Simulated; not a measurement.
# Cl2HgSnSe4, a composed functional: a self-consistent calculation at fixed positions

Program: an electronic-structure code (development build), plane waves with its own PAW datasets. The cell is a known structure type with other elements put in, at an estimated volume. It was generated, and needn't be a real material.

## Input

Lengths are in Å, energies in eV and positions fractional. Keys for the starting density, mixing and convergence are left out.

```yaml
crystal:
  lattice:
    - [-3.932621, 3.932621, 3.351884]
    - [3.932621, -3.932621, 3.351884]
    - [3.932621, 3.932621, -3.351884]
  atoms:
    - { symbol: Cl, position: [0.5, 0.0, 0.5] }
    - { symbol: Cl, position: [0.0, 0.5, 0.5] }
    - { symbol: Hg, position: [0.5, 0.5, 0.0] }
    - { symbol: Sn, position: [0.0, 0.0, 0.0] }
    - { symbol: Se, position: [0.42321, 0.42321, 0.36514] }
    - { symbol: Se, position: [0.57679, 0.94193, 0.0] }
    - { symbol: Se, position: [0.05807, 0.05807, 0.63486] }
    - { symbol: Se, position: [0.94193, 0.57679, 0.0] }
kpoints:
  mp_grid: { grid: [4, 4, 3], shift: [0.5, 0.5, 0.0] }
magnetization:
  spin_polarized: false
scf:
  occupations: { method: gaussian, width: 0.134 }
  lower_state_search: "off"
hamiltonian:
  pseudopotentials: { kind: paw }
  xc: { exchange: r2scan, correlation: pbe }
basis:
  ecutwfc: 500
```

## Result

- Free energy: -43940.8086 eV per cell, -5492.6011 eV per atom (its zero depends on the PAW datasets)
- Energy extrapolated to zero smearing: -43940.7723 eV per cell
- Valence electrons: 112
- k-points at the start of the run: 16
- Spin: not polarised

Electrons near each atom are the smooth valence density's integral over a sphere (radii in Å: Cl 1.28, Hg 1.40, Sn 1.40, Se 1.40). The spheres may overlap, only waves up to 11 Å⁻¹ are summed, and the values aren't ionic charges.

| Atom | Electrons |
|---|---|
| Cl 1 | 6.01 |
| Cl 2 | 6.01 |
| Hg 3 | 18.57 |
| Sn 4 | 12.19 |
| Se 5 | 14.82 |
| Se 6 | 14.82 |
| Se 7 | 14.82 |
| Se 8 | 14.82 |

Long-wave Fourier components of the smooth valence density, as its integral over the cell times exp(-iG·r), in electrons:

| h k l | d, Å | Re | Im |
|---|---|---|---|
| 0 0 1 | 5.562 | 26.4 | 0.00 |
| 1 -1 0 | 5.562 | 26.4 | 0.00 |
| 0 1 0 | 5.102 | -4.30 | 0.00 |
| 0 1 -1 | 5.102 | -4.31 | 0.00 |
| 1 0 0 | 5.102 | -4.30 | 0.00 |
| 1 0 -1 | 5.102 | -4.31 | 0.00 |
| 1 -1 1 | 3.933 | 1.07 | 0.00 |
| 1 -1 -1 | 3.933 | 1.07 | 0.00 |
| 1 1 -1 | 3.352 | -15.6 | 0.00 |
| 0 1 1 | 3.115 | -5.23 | 30.3 |
| 0 1 -2 | 3.115 | -5.23 | 30.3 |
| 1 0 1 | 3.115 | -5.23 | 30.3 |
| 1 0 -2 | 3.115 | -5.23 | 30.3 |
| 2 -1 0 | 3.115 | -5.23 | -30.3 |

This state isn't known to be the ground state.
